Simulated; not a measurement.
# Co2Fe4, PBE: a self-consistent calculation at fixed positions

Program: an electronic-structure code (development build), plane waves with its own PAW datasets. The cell is a known structure type with other elements put in, at an estimated volume. It was generated, and needn't be a real material.

## Input

Lengths are in Å, energies in eV and positions fractional. Keys for the starting density, mixing and convergence are left out.

```yaml
crystal:
  lattice:
    - [0.0, 3.219459, 3.219459]
    - [3.219459, 0.0, 3.219459]
    - [3.219459, 3.219459, 0.0]
  atoms:
    - { symbol: Co, position: [0.0, 0.0, 0.0] }
    - { symbol: Co, position: [0.25, 0.25, 0.25] }
    - { symbol: Fe, position: [0.625, 0.625, 0.625] }
    - { symbol: Fe, position: [0.125, 0.625, 0.625] }
    - { symbol: Fe, position: [0.625, 0.625, 0.125] }
    - { symbol: Fe, position: [0.625, 0.125, 0.625] }
kpoints:
  mp_grid: { grid: [5, 5, 5], shift: [0.0, 0.0, 0.0] }
magnetization:
  spin_polarized: false
scf:
  occupations: { method: fermi_dirac }
  lower_state_search: "off"
hamiltonian:
  pseudopotentials: { kind: paw }
  xc: pbe
basis:
  ecutwfc: 420
```

## Result

- Free energy: -28171.4415 eV per cell, -4695.2402 eV per atom (its zero depends on the PAW datasets)
- Energy extrapolated to zero smearing: -28171.1244 eV per cell
- Valence electrons: 98
- k-points at the start of the run: 10
- Spin: not polarised

Electrons near each atom are the smooth valence density's integral over a sphere (radii in Å: Co 1.39, Fe 1.40). The spheres may overlap, only waves up to 11 Å⁻¹ are summed, and the values aren't ionic charges.

| Atom | Electrons |
|---|---|
| Co 1 | 16.63 |
| Co 2 | 16.63 |
| Fe 3 | 16.49 |
| Fe 4 | 16.49 |
| Fe 5 | 16.49 |
| Fe 6 | 16.49 |

Long-wave Fourier components of the smooth valence density, as its integral over the cell times exp(-iG·r), in electrons:

| h k l | d, Å | Re | Im |
|---|---|---|---|
| 0 0 1 | 3.717 | -4.15 | 4.15 |
| 0 1 0 | 3.717 | -4.15 | 4.15 |
| 1 0 0 | 3.717 | -4.15 | 4.15 |
| 1 1 1 | 3.717 | -4.15 | -4.15 |
| 1 2 1 | 2.276 | 21.2 | 0.00 |
| 2 1 1 | 2.276 | 21.2 | 0.00 |
| 0 1 -1 | 2.276 | 21.2 | 0.00 |
| 1 0 -1 | 2.276 | 21.2 | 0.00 |
| 1 1 2 | 2.276 | 21.2 | 0.00 |
| 1 -1 0 | 2.276 | 21.2 | 0.00 |
| 0 1 2 | 1.941 | 20.7 | 20.7 |
| 0 2 1 | 1.941 | 20.7 | 20.7 |
| 1 0 2 | 1.941 | 20.7 | 20.7 |
| 1 1 -1 | 1.941 | 20.7 | -20.7 |

This state isn't known to be the ground state.
